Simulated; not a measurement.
# Pr2Pt2O6, PBE: a self-consistent calculation at fixed positions

Program: an electronic-structure code (development build), plane waves with its own PAW datasets. The cell is a known structure type with other elements put in, at an estimated volume. It was generated, and needn't be a real material.

## Input

Lengths are in Å, energies in eV and positions fractional. Keys for the starting density, mixing and convergence are left out.

```yaml
crystal:
  lattice:
    - [2.757719, 1.592167, 4.414816]
    - [-2.757719, 1.592167, 4.414816]
    - [0.0, -3.184335, 4.414816]
  atoms:
    - { symbol: Pr, position: [0.25, 0.25, 0.25] }
    - { symbol: Pr, position: [0.75, 0.75, 0.75] }
    - { symbol: Pt, position: [0.0, 0.0, 0.0] }
    - { symbol: Pt, position: [0.5, 0.5, 0.5] }
    - { symbol: O, position: [0.6946, 0.8054, 0.25] }
    - { symbol: O, position: [0.25, 0.6946, 0.8054] }
    - { symbol: O, position: [0.8054, 0.25, 0.6946] }
    - { symbol: O, position: [0.3054, 0.1946, 0.75] }
    - { symbol: O, position: [0.75, 0.3054, 0.1946] }
    - { symbol: O, position: [0.1946, 0.75, 0.3054] }
kpoints:
  mp_grid: { grid: [4, 4, 4], shift: [0.0, 0.0, 0.0] }
magnetization:
  spin_polarized: false
scf:
  occupations: { method: fermi_dirac, width: 0.0912 }
  lower_state_search: "off"
hamiltonian:
  pseudopotentials: { kind: paw }
  xc: pbe
basis:
  ecutwfc: 420
```

## Result

- Free energy: -42318.0828 eV per cell, -4231.8083 eV per atom (its zero depends on the PAW datasets)
- Energy extrapolated to zero smearing: -42317.6273 eV per cell
- Valence electrons: 98
- k-points at the start of the run: 13
- Spin: not polarised

Electrons near each atom are the smooth valence density's integral over a sphere (radii in Å: Pr 1.40, Pt 1.40, O 0.95). The spheres may overlap, only waves up to 11 Å⁻¹ are summed, and the values aren't ionic charges.

| Atom | Electrons |
|---|---|
| Pr 1 | 10.41 |
| Pr 2 | 10.41 |
| Pt 3 | 18.03 |
| Pt 4 | 18.03 |
| O 5 | 5.80 |
| O 6 | 5.80 |
| O 7 | 5.80 |
| O 8 | 5.80 |
| O 9 | 5.80 |
| O 10 | 5.80 |

Long-wave Fourier components of the smooth valence density, as its integral over the cell times exp(-iG·r), in electrons:

| h k l | d, Å | Re | Im |
|---|---|---|---|
| 1 1 0 | 3.874 | 19.7 | 0.00 |
| 0 1 1 | 3.874 | 19.7 | 0.00 |
| 1 0 1 | 3.874 | 19.7 | 0.00 |
| 0 1 -1 | 2.758 | 20.4 | 0.00 |
| 1 0 -1 | 2.758 | 20.4 | 0.00 |
| 1 -1 0 | 2.758 | 20.4 | 0.00 |
| 1 1 2 | 2.721 | 21.9 | 0.00 |
| 1 2 1 | 2.721 | 21.9 | 0.00 |
| 2 1 1 | 2.721 | 21.9 | 0.00 |
| 1 2 0 | 2.339 | -9.77 | 0.00 |
| 2 1 0 | 2.339 | 9.77 | 0.00 |
| 0 1 2 | 2.339 | -9.77 | 0.00 |
| 0 2 1 | 2.339 | 9.77 | 0.00 |
| 1 0 2 | 2.339 | 9.77 | 0.00 |

This state isn't known to be the ground state.
